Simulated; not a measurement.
# PrMn5, PBE +U: a self-consistent calculation at fixed positions

Program: an electronic-structure code (development build), plane waves with its own PAW datasets. The cell is a known structure type with other elements put in, at an estimated volume. It was generated, and needn't be a real material.

## Input

Lengths are in Å, energies in eV and positions fractional. Keys for the starting density, mixing and convergence are left out.

```yaml
crystal:
  lattice:
    - [5.22645181, 0.0, 0.0]
    - [-2.6132259, 4.5262435, 0.0]
    - [0.0, 0.0, 4.16238384]
  atoms:
    - { symbol: Pr, position: [0.0, 0.0, 0.0], spin: 2.0 }
    - { symbol: Mn, position: [0.3333, 0.6667, 0.0], spin: 4.5 }
    - { symbol: Mn, position: [0.6666, 0.3333, 0.0], spin: 4.5 }
    - { symbol: Mn, position: [0.5, 0.0, 0.5], spin: 4.5 }
    - { symbol: Mn, position: [0.5, 0.5, 0.5], spin: 4.5 }
    - { symbol: Mn, position: [0.0, 0.5, 0.5], spin: 4.5 }
kpoints:
  mp_grid: { grid: [4, 4, 4], shift: [0.0, 0.0, 0.5] }
magnetization:
  spin_polarized: true
scf:
  occupations: { method: cold, width: 0.0755 }
hamiltonian:
  pseudopotentials: { kind: paw }
  xc: pbe
  hubbard:
    projectors: all-electron-ortho-atomic
    sites:
      - { species: Mn, l: d, u_eff: 2.45 }
      - { species: Pr, l: f, u_eff: 4.93 }
basis:
  ecutwfc: 420
```

## Result

- Free energy: -26419.3632 eV per cell, -4403.2272 eV per atom (its zero depends on the PAW datasets)
- Energy extrapolated to zero smearing: -26419.3639 eV per cell
- Valence electrons: 88
- k-points at the start of the run: 32 (the crystal's symmetry wasn't imposed)
- Spin: collinear
- Total spin moment of the cell: about 1.2 μB

Electrons near each atom are the smooth valence density's integral over a sphere (radii in Å: Pr 1.40, Mn 1.40). The spheres may overlap, only waves up to 11 Å⁻¹ are summed, and the values aren't ionic charges. The spin moments are the program's own, from other spheres that don't overlap.

| Atom | Electrons | Spin moment, μB |
|---|---|---|
| Pr 1 | 10.50 | -2.07 |
| Mn 2 | 14.56 | 3.56 |
| Mn 3 | 14.56 | 3.56 |
| Mn 4 | 14.55 | -3.66 |
| Mn 5 | 14.55 | 3.64 |
| Mn 6 | 14.55 | -3.66 |

Long-wave Fourier components of the smooth valence density, as its integral over the cell times exp(-iG·r), in electrons:

| h k l | d, Å | Re | Im |
|---|---|---|---|
| 0 1 0 | 4.526 | -16.4 | 0.00 |
| 1 0 0 | 4.526 | -16.5 | 0.00 |
| 1 -1 0 | 4.526 | -16.4 | 0.00 |
| 0 0 1 | 4.162 | -4.02 | 0.00 |
| 0 1 1 | 3.064 | 5.73 | 0.00 |
| 0 1 -1 | 3.064 | 5.73 | 0.00 |
| 1 0 1 | 3.064 | 5.73 | 0.00 |
| 1 0 -1 | 3.064 | 5.72 | 0.00 |
| 1 -1 1 | 3.064 | 5.78 | 0.00 |
| 1 -1 -1 | 3.064 | 5.76 | 0.00 |
| 1 1 0 | 2.613 | 13.9 | 0.01 |
| 1 -2 0 | 2.613 | 13.9 | 0.01 |
| 2 -1 0 | 2.613 | 13.9 | 0.01 |
| 0 2 0 | 2.263 | 20.1 | 0.00 |

This state isn't known to be the ground state. An open f shell has many self-consistent states, and a run often ends in a higher one.
